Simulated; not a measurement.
# Ga3Pt5Ca3Au3Bi3, PBE: a self-consistent calculation at fixed positions

Program: an electronic-structure code (development build), plane waves with its own PAW datasets. The cell is a stack of two films. It was generated, and needn't be a real material.

## Input

Lengths are in Å, energies in eV and positions fractional. Keys for the starting density, mixing and convergence are left out.

```yaml
crystal:
  lattice:
    - [5.179728, -0.056324, -0.028894]
    - [0.265869, -5.197861, -0.035422]
    - [-0.079749, 0.094688, 14.437458]
  atoms:
    - { symbol: Ga, position: [0.970295, 0.401902, 0.242323] }
    - { symbol: Ga, position: [0.449438, 0.962347, 0.233447] }
    - { symbol: Pt, position: [0.674194, 0.703707, 0.07543] }
    - { symbol: Pt, position: [0.202301, 0.235847, 0.06038] }
    - { symbol: Pt, position: [0.217176, 0.645613, 0.090096] }
    - { symbol: Ga, position: [0.666618, 0.201106, 0.051529] }
    - { symbol: Pt, position: [0.477686, 0.441734, 0.242067] }
    - { symbol: Pt, position: [0.950132, 0.938174, 0.216532] }
    - { symbol: Ca, position: [0.938595, 0.352689, 0.400119] }
    - { symbol: Ca, position: [0.449116, 0.831163, 0.602399] }
    - { symbol: Ca, position: [0.931901, 0.3633, 0.823506] }
    - { symbol: Au, position: [0.444463, 0.410441, 0.508783] }
    - { symbol: Au, position: [0.919147, 0.907576, 0.716306] }
    - { symbol: Au, position: [0.473008, 0.347489, 0.893105] }
    - { symbol: Bi, position: [0.413738, 0.879711, 0.38899] }
    - { symbol: Bi, position: [0.92612, 0.335447, 0.60357] }
    - { symbol: Bi, position: [0.42384, 0.84203, 0.805183] }
kpoints:
  mp_grid: { grid: [4, 4, 2], shift: [0.0, 0.0, 0.5] }
magnetization:
  spin_polarized: false
scf:
  occupations: { method: fermi_dirac }
  lower_state_search: "off"
hamiltonian:
  pseudopotentials: { kind: paw }
  xc: pbe
basis:
  ecutwfc: 420
```

## Result

- Free energy: -156052.4897 eV per cell, -9179.5582 eV per atom (its zero depends on the PAW datasets)
- Energy extrapolated to zero smearing: -156052.3500 eV per cell
- Valence electrons: 261
- k-points at the start of the run: 16
- Spin: not polarised

Electrons near each atom are the smooth valence density's integral over a sphere (radii in Å: Ga 1.40, Pt 1.40, Ca 1.40, Au 1.40, Bi 1.40). The spheres may overlap, only waves up to 11 Å⁻¹ are summed, and the values aren't ionic charges.

| Atom | Electrons |
|---|---|
| Ga 1 | 12.31 |
| Ga 2 | 12.46 |
| Pt 3 | 17.03 |
| Pt 4 | 17.28 |
| Pt 5 | 17.43 |
| Ga 6 | 12.14 |
| Pt 7 | 17.03 |
| Pt 8 | 17.03 |
| Ca 9 | 8.64 |
| Ca 10 | 8.62 |
| Ca 11 | 8.56 |
| Au 12 | 17.92 |
| Au 13 | 17.91 |
| Au 14 | 17.91 |
| Bi 15 | 13.01 |
| Bi 16 | 12.94 |
| Bi 17 | 12.89 |

Long-wave Fourier components of the smooth valence density, as its integral over the cell times exp(-iG·r), in electrons:

| h k l | d, Å | Re | Im |
|---|---|---|---|
| 0 0 1 | 14.436 | 28.5 | -35.5 |
| 0 0 2 | 7.218 | -16.1 | -35.2 |
| 0 1 0 | 5.194 | -13.5 | -13.3 |
| 1 0 0 | 5.170 | -25.1 | -7.71 |
| 0 1 -1 | 4.908 | -1.53 | -9.53 |
| 1 0 -1 | 4.883 | 5.85 | -8.24 |
| 0 1 1 | 4.867 | -1.81 | 6.19 |
| 1 0 1 | 4.851 | -14.3 | 3.10 |
| 0 0 3 | 4.812 | -18.1 | -6.06 |
| 0 1 -2 | 4.242 | -45.4 | -20.7 |
| 1 0 -2 | 4.224 | -33.0 | 12.8 |
| 0 1 2 | 4.190 | -15.3 | -27.9 |
| 1 0 2 | 4.183 | -20.8 | -35.1 |
| 1 1 0 | 3.783 | 11.4 | -6.93 |

This state isn't known to be the ground state.
